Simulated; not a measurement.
# Na2B2F8, a composed functional: a self-consistent calculation at fixed positions

Program: an electronic-structure code (development build), plane waves with its own PAW datasets. The cell is strained, with displaced atoms. It was generated, and needn't be a real material.

## Input

Lengths are in Å, energies in eV and positions fractional. Keys for the starting density, mixing and convergence are left out.

```yaml
crystal:
  lattice:
    - [3.511334, 3.106151, 0.25626]
    - [3.394048, -2.978097, 0.021725]
    - [-0.276147, -0.254374, -6.875829]
  atoms:
    - { symbol: Na, position: [0.65518, 0.371324, 0.761937] }
    - { symbol: Na, position: [0.389887, 0.631088, 0.245395] }
    - { symbol: B, position: [0.172274, 0.821723, 0.764843] }
    - { symbol: B, position: [0.825237, 0.143558, 0.249954] }
    - { symbol: F, position: [0.263519, 0.686332, 0.895902] }
    - { symbol: F, position: [0.698973, 0.301406, 0.407735] }
    - { symbol: F, position: [0.717504, 0.310105, 0.103101] }
    - { symbol: F, position: [0.279145, 0.699519, 0.585124] }
    - { symbol: F, position: [0.194863, 0.12399, 0.757098] }
    - { symbol: F, position: [0.776938, 0.854068, 0.250364] }
    - { symbol: F, position: [0.104985, 0.174985, 0.252563] }
    - { symbol: F, position: [0.886153, 0.788812, 0.750765] }
kpoints:
  mp_grid: { grid: [4, 4, 3], shift: [0.5, 0.5, 0.5] }
magnetization:
  spin_polarized: false
scf:
  occupations: { method: methfessel_paxton, width: 0.0311 }
  lower_state_search: "off"
hamiltonian:
  pseudopotentials: { kind: paw }
  xc: { exchange: { rpbe: 0.46, pbe: 0.54 }, correlation: pbe }
basis:
  ecutwfc: 420
```

## Result

- Free energy: -9771.9342 eV per cell, -814.3279 eV per atom (its zero depends on the PAW datasets)
- Energy extrapolated to zero smearing: -9771.9342 eV per cell
- Valence electrons: 80
- k-points at the start of the run: 24
- Spin: not polarised

Electrons near each atom are the smooth valence density's integral over a sphere (radii in Å: Na 1.40, B 1.15, F 0.96). The spheres may overlap, only waves up to 11 Å⁻¹ are summed, and the values aren't ionic charges.

| Atom | Electrons |
|---|---|
| Na 1 | 8.25 |
| Na 2 | 8.37 |
| B 3 | 8.15 |
| B 4 | 7.20 |
| F 5 | 7.12 |
| F 6 | 6.85 |
| F 7 | 6.97 |
| F 8 | 6.83 |
| F 9 | 6.86 |
| F 10 | 6.88 |
| F 11 | 6.90 |
| F 12 | 6.91 |

Long-wave Fourier components of the smooth valence density, as its integral over the cell times exp(-iG·r), in electrons:

| h k l | d, Å | Re | Im |
|---|---|---|---|
| 0 0 1 | 6.845 | 0.40 | -0.23 |
| 1 0 0 | 4.630 | -0.34 | 1.70 |
| 0 1 0 | 4.479 | -4.49 | 1.30 |
| 1 0 -1 | 4.044 | -9.01 | -3.07 |
| 0 1 1 | 3.754 | -7.79 | -1.42 |
| 0 1 -1 | 3.743 | 6.40 | 0.52 |
| 1 0 1 | 3.655 | 10.1 | 3.57 |
| 1 1 0 | 3.443 | 29.2 | -1.78 |
| 0 0 2 | 3.422 | -31.5 | 1.90 |
| 1 1 -1 | 3.177 | 2.85 | 0.15 |
| 1 -1 0 | 3.034 | -1.51 | -1.54 |
| 1 1 1 | 2.983 | -3.01 | -0.65 |
| 1 0 -2 | 2.907 | -5.49 | -2.28 |
| 1 -1 -1 | 2.853 | -18.1 | 2.08 |

This state isn't known to be the ground state.
